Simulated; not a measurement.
# PbFeO3, LC-ωPBE: a self-consistent calculation at fixed positions

Program: an electronic-structure code (development build), plane waves with its own PAW datasets. The cell is a known structure type with other elements put in, at an estimated volume. It was generated, and needn't be a real material.

## Input

Lengths are in Å, energies in eV and positions fractional. Keys for the starting density, mixing and convergence are left out.

```yaml
crystal:
  lattice:
    - [3.89999167, 0.0, 0.0]
    - [0.0, 3.89999167, 0.0]
    - [0.0, 0.0, 4.111956]
  atoms:
    - { symbol: Pb, position: [0.0, 0.0, 0.0] }
    - { symbol: Fe, position: [0.5, 0.5, 0.5347], spin: 4.0 }
    - { symbol: O, position: [0.5, 0.5, 0.102] }
    - { symbol: O, position: [0.5, 0.0, 0.605] }
    - { symbol: O, position: [0.0, 0.5, 0.605] }
kpoints:
  mp_grid: { grid: [3, 3, 3], shift: [0, 0, 0] }
magnetization:
  spin_polarized: true
scf:
  occupations: { method: fermi_dirac, width: 0.0245 }
hamiltonian:
  pseudopotentials: { kind: paw }
  xc: lc_wpbe
basis:
  ecutwfc: 420
```

## Result

The hybrid ran on the mesh above. Its free energy and density were then corrected to a 5×5×5 mesh, by adding the change that a PBE run showed between the two meshes.

- Free energy: -18077.5715 eV per cell, -3615.5143 eV per atom (its zero depends on the PAW datasets)
- Valence electrons: 48
- k-points at the start of the run: 6
- Spin: collinear
- Total spin moment of the cell: about 3.9 μB

Electrons near each atom are the smooth valence density's integral over a sphere (radii in Å: Pb 1.40, Fe 1.40, O 0.95). The spheres may overlap, only waves up to 11 Å⁻¹ are summed, and the values aren't ionic charges. The spin moments are the program's own, from other spheres that don't overlap.

| Atom | Electrons | Spin moment, μB |
|---|---|---|
| Pb 1 | 11.76 | 0.01 |
| Fe 2 | 16.20 | 3.22 |
| O 3 | 5.64 | 0.04 |
| O 4 | 5.66 | 0.01 |
| O 5 | 5.66 | 0.01 |

Long-wave Fourier components of the smooth valence density, as the integral over the cell of the density times exp(-iG·r), in electrons:

| h k l | d, Å | Re | Im |
|---|---|---|---|
| 0 0 1 | 4.112 | -6.98 | 5.94 |
| 0 1 0 | 3.900 | -8.34 | 0.00 |
| 1 0 0 | 3.900 | -8.34 | 0.00 |
| 0 1 1 | 2.830 | 14.0 | 0.26 |
| 0 1 -1 | 2.830 | 14.0 | -0.26 |
| 1 0 1 | 2.830 | 14.0 | 0.26 |
| 1 0 -1 | 2.830 | 14.0 | -0.26 |
| 1 1 0 | 2.758 | 13.1 | 0.00 |
| 1 -1 0 | 2.758 | 13.1 | 0.00 |
| 1 1 1 | 2.290 | 4.79 | -4.57 |
| 1 1 -1 | 2.290 | 4.79 | 4.57 |
| 1 -1 1 | 2.290 | 4.79 | -4.57 |
| 1 -1 -1 | 2.290 | 4.79 | 4.57 |
| 0 0 2 | 2.056 | 14.6 | -12.7 |

A later search on this cell and these settings reached a state 22 meV per atom lower, so the state above isn't the ground state. The atoms' spin moments are those before the correction to the finer mesh. A hybrid can settle in a wrong state on a partly filled d or f shell, so these values are doubtful.
